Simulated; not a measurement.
# Ag4In2La2SiTe2, PBE: a self-consistent calculation at fixed positions

Program: an electronic-structure code (development build), plane waves with its own PAW datasets. The cell is a stack of two films. It was generated, and needn't be a real material.

## Input

Lengths are in Å, energies in eV and positions fractional. Keys for the starting density, mixing and convergence are left out.

```yaml
crystal:
  lattice:
    - [4.731635, -0.129369, 0.015975]
    - [2.477854, -4.151292, -0.005876]
    - [0.054308, 0.05442, 15.826058]
  atoms:
    - { symbol: Ag, position: [0.116268, 0.318269, 0.2681] }
    - { symbol: Ag, position: [0.790647, 0.994496, 0.568738] }
    - { symbol: Ag, position: [0.791906, 0.995152, 0.119373] }
    - { symbol: Ag, position: [0.457138, 0.633899, 0.417066] }
    - { symbol: In, position: [0.478394, 0.65785, 0.185419] }
    - { symbol: In, position: [0.121808, 0.342068, 0.490525] }
    - { symbol: La, position: [0.117842, 0.321635, 0.034061] }
    - { symbol: La, position: [0.801162, 0.948362, 0.349746] }
    - { symbol: Si, position: [0.62558, 0.323939, 0.784574] }
    - { symbol: Te, position: [0.332272, 0.986888, 0.886375] }
    - { symbol: Te, position: [0.991514, 0.644861, 0.699601] }
kpoints:
  mp_grid: { grid: [5, 5, 2], shift: [0.5, 0.5, 0.5] }
magnetization:
  spin_polarized: false
scf:
  occupations: { method: cold, width: 0.0539 }
  lower_state_search: "off"
hamiltonian:
  pseudopotentials: { kind: paw }
  xc: pbe
basis:
  ecutwfc: 420
```

## Result

- Free energy: -68653.8484 eV per cell, -6241.2589 eV per atom (its zero depends on the PAW datasets)
- Energy extrapolated to zero smearing: -68653.8475 eV per cell
- Valence electrons: 160
- k-points at the start of the run: 25
- Spin: not polarised

Electrons near each atom are the smooth valence density's integral over a sphere (radii in Å: Ag 1.40, In 1.40, La 1.40, Si 1.40, Te 1.40). The spheres may overlap, only waves up to 11 Å⁻¹ are summed, and the values aren't ionic charges.

| Atom | Electrons |
|---|---|
| Ag 1 | 18.11 |
| Ag 2 | 18.06 |
| Ag 3 | 18.13 |
| Ag 4 | 18.16 |
| In 5 | 11.45 |
| In 6 | 11.41 |
| La 7 | 8.29 |
| La 8 | 8.30 |
| Si 9 | 2.69 |
| Te 10 | 14.18 |
| Te 11 | 14.08 |

Long-wave Fourier components of the smooth valence density, as its integral over the cell times exp(-iG·r), in electrons:

| h k l | d, Å | Re | Im |
|---|---|---|---|
| 0 0 1 | 15.825 | -17.4 | -27.1 |
| 0 0 2 | 7.913 | 0.85 | -6.88 |
| 0 0 3 | 5.275 | -14.5 | -1.59 |
| 1 1 0 | 4.191 | -14.0 | 8.58 |
| 0 1 0 | 4.082 | 10.4 | 3.58 |
| 1 1 1 | 4.054 | -15.1 | -18.2 |
| 1 1 -1 | 4.049 | 5.66 | -5.68 |
| 1 0 0 | 3.997 | 12.5 | 0.63 |
| 0 1 -1 | 3.959 | 23.2 | -14.5 |
| 0 0 4 | 3.956 | -9.93 | 6.01 |
| 0 1 1 | 3.946 | 6.35 | 2.09 |
| 1 0 1 | 3.884 | -5.85 | 0.02 |
| 1 0 -1 | 3.866 | -3.40 | -13.1 |
| 1 1 2 | 3.708 | 44.5 | 1.18 |

This state isn't known to be the ground state.
